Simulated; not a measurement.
# La2Cu8P5As, PBE +U: a self-consistent calculation at fixed positions

Program: an electronic-structure code (development build), plane waves with its own PAW datasets. The cell is a crystal's, with a point defect. It was generated, and needn't be a real material.

## Input

Lengths are in Å, energies in eV and positions fractional. Keys for the starting density, mixing and convergence are left out.

```yaml
crystal:
  lattice:
    - [5.853649, 0.003289, 0.116239]
    - [0.003289, 5.819088, 0.082331]
    - [0.147666, 0.104591, 7.39607]
  atoms:
    - { symbol: La, position: [0.226996, 0.237843, 0.015279] }
    - { symbol: La, position: [0.744243, 0.7231, 0.977256] }
    - { symbol: Cu, position: [0.47459, 0.016755, 0.6731], spin: 1.0 }
    - { symbol: Cu, position: [0.489151, 0.458837, 0.685249], spin: 1.0 }
    - { symbol: Cu, position: [0.02073, 0.473754, 0.669774], spin: 1.0 }
    - { symbol: Cu, position: [0.017364, 0.023619, 0.688477], spin: 1.0 }
    - { symbol: Cu, position: [0.978515, 0.980054, 0.314434], spin: 1.0 }
    - { symbol: Cu, position: [0.982034, 0.511452, 0.332295], spin: 1.0 }
    - { symbol: Cu, position: [0.533285, 0.516996, 0.335989], spin: 1.0 }
    - { symbol: Cu, position: [0.47051, 0.977563, 0.321258], spin: 1.0 }
    - { symbol: P, position: [0.752673, 0.273397, 0.838284] }
    - { symbol: P, position: [0.240246, 0.743364, 0.845243] }
    - { symbol: As, position: [0.279817, 0.7646, 0.14874] }
    - { symbol: P, position: [0.750607, 0.234668, 0.162196] }
    - { symbol: P, position: [0.241644, 0.233357, 0.486646] }
    - { symbol: P, position: [0.73288, 0.768131, 0.546935] }
kpoints:
  mp_grid: { grid: [3, 3, 3], shift: [0.0, 0.0, 0.5] }
magnetization:
  spin_polarized: true
scf:
  occupations: { method: fermi_dirac }
  lower_state_search: "off"
hamiltonian:
  pseudopotentials: { kind: paw }
  xc: pbe
  hubbard:
    projectors: all-electron-ortho-atomic
    sites: [{ species: Cu, l: d, u: 4.31, j: 0.5 }]
basis:
  ecutwfc: 420
```

## Result

- Free energy: -74138.6633 eV per cell, -4633.6665 eV per atom (its zero depends on the PAW datasets)
- Energy extrapolated to zero smearing: -74138.6057 eV per cell
- Valence electrons: 214
- k-points at the start of the run: 14
- Spin: collinear, with every site's spin moment under 0.01 μB

Electrons near each atom are the smooth valence density's integral over a sphere (radii in Å: La 1.40, Cu 1.40, P 1.39, As 1.40). The spheres may overlap, only waves up to 11 Å⁻¹ are summed, and the values aren't ionic charges.

| Atom | Electrons |
|---|---|
| La 1 | 8.33 |
| La 2 | 8.34 |
| Cu 3 | 18.91 |
| Cu 4 | 18.89 |
| Cu 5 | 18.89 |
| Cu 6 | 18.89 |
| Cu 7 | 18.74 |
| Cu 8 | 18.63 |
| Cu 9 | 18.70 |
| Cu 10 | 18.96 |
| P 11 | 4.87 |
| P 12 | 4.83 |
| As 13 | 14.63 |
| P 14 | 4.72 |
| P 15 | 4.85 |
| P 16 | 4.71 |

Long-wave Fourier components of the smooth valence density, as its integral over the cell times exp(-iG·r), in electrons:

| h k l | d, Å | Re | Im |
|---|---|---|---|
| 0 0 1 | 7.389 | -39.5 | -5.32 |
| 1 0 0 | 5.850 | -1.05 | -12.5 |
| 0 1 0 | 5.817 | 1.31 | 5.35 |
| 1 0 1 | 4.678 | 1.42 | -3.39 |
| 0 1 1 | 4.635 | 24.0 | 4.74 |
| 0 1 -1 | 4.509 | -18.5 | 9.66 |
| 1 0 -1 | 4.500 | -0.50 | -5.23 |
| 1 1 0 | 4.126 | 0.36 | -13.5 |
| 1 -1 0 | 4.125 | -1.30 | -6.16 |
| 0 0 2 | 3.695 | -67.3 | -6.52 |
| 1 1 1 | 3.678 | 1.38 | -7.22 |
| 1 -1 1 | 3.614 | -3.70 | 12.5 |
| 1 -1 -1 | 3.589 | -1.27 | -6.56 |
| 1 1 -1 | 3.531 | 16.0 | 6.93 |

This state isn't known to be the ground state.
